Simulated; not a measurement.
# Pb2Ni3S2, LDA: a self-consistent calculation at fixed positions

Program: an electronic-structure code (development build), plane waves with its own PAW datasets. The cell matches entry 9000048 of the Crystallography Open Database, at 1.045 times its volume per atom.

## Input

Lengths are in Å, energies in eV and positions fractional. Keys for the starting density, mixing and convergence are left out.

```yaml
crystal:
  lattice:
    - [2.829032, -1.63334, -4.619785]
    - [0.0, 3.26669, -4.619785]
    - [2.829032, 1.63334, 4.619785]
  atoms:
    - { symbol: Pb, position: [0.0, 0.0, 0.0] }
    - { symbol: Pb, position: [0.5, 0.5, 0.5] }
    - { symbol: Ni, position: [0.5, 0.0, 0.5], spin: 2.0 }
    - { symbol: Ni, position: [0.0, 0.5, 0.5], spin: 2.0 }
    - { symbol: Ni, position: [0.0, 0.0, 0.5], spin: -2.0 }
    - { symbol: S, position: [0.285, 0.285, 0.855] }
    - { symbol: S, position: [0.715, 0.715, 0.145] }
kpoints:
  mp_grid: { grid: [4, 4, 4], shift: [0.0, 0.0, 0.0] }
magnetization:
  spin_polarized: true
scf:
  occupations: { method: methfessel_paxton, width: 0.0519 }
hamiltonian:
  pseudopotentials: { kind: paw }
  xc: lda
basis:
  ecutwfc: 420
```

## Result

- Free energy: -42265.6677 eV per cell, -6037.9525 eV per atom (its zero depends on the PAW datasets)
- Energy extrapolated to zero smearing: -42265.6675 eV per cell
- Valence electrons: 94
- k-points at the start of the run: 24
- Spin: collinear
- Total spin moment of the cell: about 0.1 μB

Electrons near each atom are the smooth valence density's integral over a sphere (radii in Å: Pb 1.40, Ni 1.38, S 1.32). The spheres may overlap, only waves up to 11 Å⁻¹ are summed, and the values aren't ionic charges. The spin moments are the program's own, from other spheres that don't overlap.

| Atom | Electrons | Spin moment, μB |
|---|---|---|
| Pb 1 | 11.95 | 0.00 |
| Pb 2 | 11.99 | 0.00 |
| Ni 3 | 17.66 | 0.04 |
| Ni 4 | 17.66 | 0.04 |
| Ni 5 | 17.66 | 0.04 |
| S 6 | 5.30 | 0.01 |
| S 7 | 5.30 | 0.01 |

Long-wave Fourier components of the smooth valence density, as its integral over the cell times exp(-iG·r), in electrons:

| h k l | d, Å | Re | Im |
|---|---|---|---|
| 0 1 0 | 4.620 | 14.0 | 0.00 |
| 1 0 0 | 4.620 | 14.0 | 0.00 |
| 0 0 1 | 4.620 | -42.4 | 0.00 |
| 1 1 -1 | 4.620 | 14.0 | 0.00 |
| 1 1 0 | 4.001 | -2.99 | 0.00 |
| 0 1 -1 | 4.001 | -2.99 | 0.00 |
| 1 0 -1 | 4.001 | -2.99 | 0.00 |
| 1 -1 0 | 2.829 | 5.33 | 0.00 |
| 0 1 1 | 2.829 | 3.70 | 0.00 |
| 1 0 1 | 2.829 | 3.70 | 0.00 |
| 1 2 -1 | 2.829 | 5.33 | 0.00 |
| 2 1 -1 | 2.829 | 5.33 | 0.00 |
| 1 1 -2 | 2.829 | 3.70 | 0.00 |
| 1 -1 1 | 2.413 | 14.0 | 0.00 |

This state isn't known to be the ground state.
